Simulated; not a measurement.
# Er4, PBE: a self-consistent calculation at fixed positions

Program: an electronic-structure code (development build), plane waves with its own PAW datasets. The cell is strained, with displaced atoms. It was generated, and needn't be a real material.

## Input

Lengths are in Å, energies in eV and positions fractional. Keys for the starting density, mixing and convergence are left out.

```yaml
crystal:
  lattice:
    - [5.034302, 3.094585, -0.07387]
    - [-1.683929, 3.10468, 0.112729]
    - [-0.146914, 0.120149, 5.717699]
  atoms:
    - { symbol: Er, position: [0.201991, 0.495331, 0.197212] }
    - { symbol: Er, position: [0.686649, 0.977004, 0.310459] }
    - { symbol: Er, position: [0.353138, 0.036779, 0.719469] }
    - { symbol: Er, position: [0.850874, 0.436483, 0.763485] }
kpoints:
  mp_grid: { grid: [3, 5, 3], shift: [0.5, 0.5, 0.0] }
magnetization:
  spin_polarized: false
scf:
  occupations: { method: fermi_dirac, width: 0.0288 }
  lower_state_search: "off"
hamiltonian:
  pseudopotentials: { kind: paw }
  xc: pbe
basis:
  ecutwfc: 420
```

## Result

- Free energy: -48342.8702 eV per cell, -12085.7175 eV per atom (its zero depends on the PAW datasets)
- Energy extrapolated to zero smearing: -48342.6893 eV per cell
- Valence electrons: 88
- k-points at the start of the run: 23
- Spin: not polarised

Electrons near each atom are the smooth valence density's integral over a sphere (radii in Å: Er 1.40). The spheres may overlap, only waves up to 11 Å⁻¹ are summed, and the values aren't ionic charges.

| Atom | Electrons |
|---|---|
| Er 1 | 20.06 |
| Er 2 | 20.08 |
| Er 3 | 20.09 |
| Er 4 | 20.09 |

Long-wave Fourier components of the smooth valence density, as its integral over the cell times exp(-iG·r), in electrons:

| h k l | d, Å | Re | Im |
|---|---|---|---|
| 1 0 0 | 5.899 | -1.99 | -0.47 |
| 0 0 1 | 5.708 | -2.93 | 2.01 |
| 1 0 -1 | 4.158 | 8.20 | -8.82 |
| 1 0 1 | 4.048 | 5.81 | -6.09 |
| 0 1 0 | 3.521 | 0.68 | -8.00 |
| 1 1 0 | 3.100 | -27.3 | 2.84 |
| 0 1 1 | 3.086 | -3.52 | 0.17 |
| 1 -1 0 | 2.953 | -25.6 | 7.25 |
| 2 0 0 | 2.950 | -30.0 | 9.07 |
| 0 1 -1 | 2.915 | -23.9 | -1.65 |
| 0 0 2 | 2.854 | -48.1 | -1.86 |
| 1 1 1 | 2.774 | 48.2 | -2.37 |
| 1 -1 -1 | 2.697 | -43.4 | 11.5 |
| 1 1 -1 | 2.677 | -41.4 | 3.09 |

This state isn't known to be the ground state.
